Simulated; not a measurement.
# Br8Pa2, PBE: a self-consistent calculation at fixed positions

Program: an electronic-structure code (development build), plane waves with its own PAW datasets. The cell is a known structure type with other elements put in, at an estimated volume. It was generated, and needn't be a real material.

## Input

Lengths are in Å, energies in eV and positions fractional. Keys for the starting density, mixing and convergence are left out.

```yaml
crystal:
  lattice:
    - [-4.377789, 4.377789, 3.909543]
    - [4.377789, -4.377789, 3.909543]
    - [4.377789, 4.377789, -3.909543]
  atoms:
    - { symbol: Br, position: [0.352, 0.795, 0.557] }
    - { symbol: Br, position: [0.795, 0.738, 0.443] }
    - { symbol: Br, position: [0.738, 0.795, 0.943] }
    - { symbol: Br, position: [0.795, 0.352, 0.057] }
    - { symbol: Br, position: [0.648, 0.205, 0.443] }
    - { symbol: Br, position: [0.205, 0.648, 0.943] }
    - { symbol: Br, position: [0.262, 0.205, 0.057] }
    - { symbol: Br, position: [0.205, 0.262, 0.557] }
    - { symbol: Pa, position: [0.125, 0.875, 0.25] }
    - { symbol: Pa, position: [0.875, 0.125, 0.75] }
kpoints:
  mp_grid: { grid: [3, 3, 3], shift: [0.0, 0.0, 0.0] }
magnetization:
  spin_polarized: false
scf:
  occupations: { method: fermi_dirac }
  lower_state_search: "off"
hamiltonian:
  pseudopotentials: { kind: paw }
  xc: pbe
basis:
  ecutwfc: 420
```

## Result

- Free energy: -49575.1551 eV per cell, -4957.5155 eV per atom (its zero depends on the PAW datasets)
- Energy extrapolated to zero smearing: -49574.8601 eV per cell
- Valence electrons: 82
- k-points at the start of the run: 6
- Spin: not polarised

Electrons near each atom are the smooth valence density's integral over a sphere (radii in Å: Br 1.40, Pa 1.40). The spheres may overlap, only waves up to 11 Å⁻¹ are summed, and the values aren't ionic charges.

| Atom | Electrons |
|---|---|
| Br 1 | 6.14 |
| Br 2 | 6.14 |
| Br 3 | 6.14 |
| Br 4 | 6.14 |
| Br 5 | 6.14 |
| Br 6 | 6.14 |
| Br 7 | 6.14 |
| Br 8 | 6.14 |
| Pa 9 | 9.68 |
| Pa 10 | 9.68 |

Long-wave Fourier components of the smooth valence density, as its integral over the cell times exp(-iG·r), in electrons:

| h k l | d, Å | Re | Im |
|---|---|---|---|
| 0 1 0 | 5.832 | 12.1 | 0.00 |
| 0 1 -1 | 5.832 | -12.1 | 0.00 |
| 1 0 0 | 5.832 | 12.1 | 0.00 |
| 1 0 -1 | 5.832 | 12.1 | 0.00 |
| 1 -1 1 | 4.378 | -19.6 | 0.00 |
| 1 -1 -1 | 4.378 | 19.6 | 0.00 |
| 0 1 1 | 3.501 | 0.42 | 0.00 |
| 0 1 -2 | 3.501 | -0.42 | 0.00 |
| 1 0 1 | 3.501 | -0.42 | 0.00 |
| 1 0 -2 | 3.501 | -0.42 | 0.00 |
| 1 -2 0 | 3.501 | -0.42 | 0.00 |
| 1 -2 1 | 3.501 | -0.42 | 0.00 |
| 2 -1 0 | 3.501 | -0.42 | 0.00 |
| 2 -1 -1 | 3.501 | 0.42 | 0.00 |

This state isn't known to be the ground state.
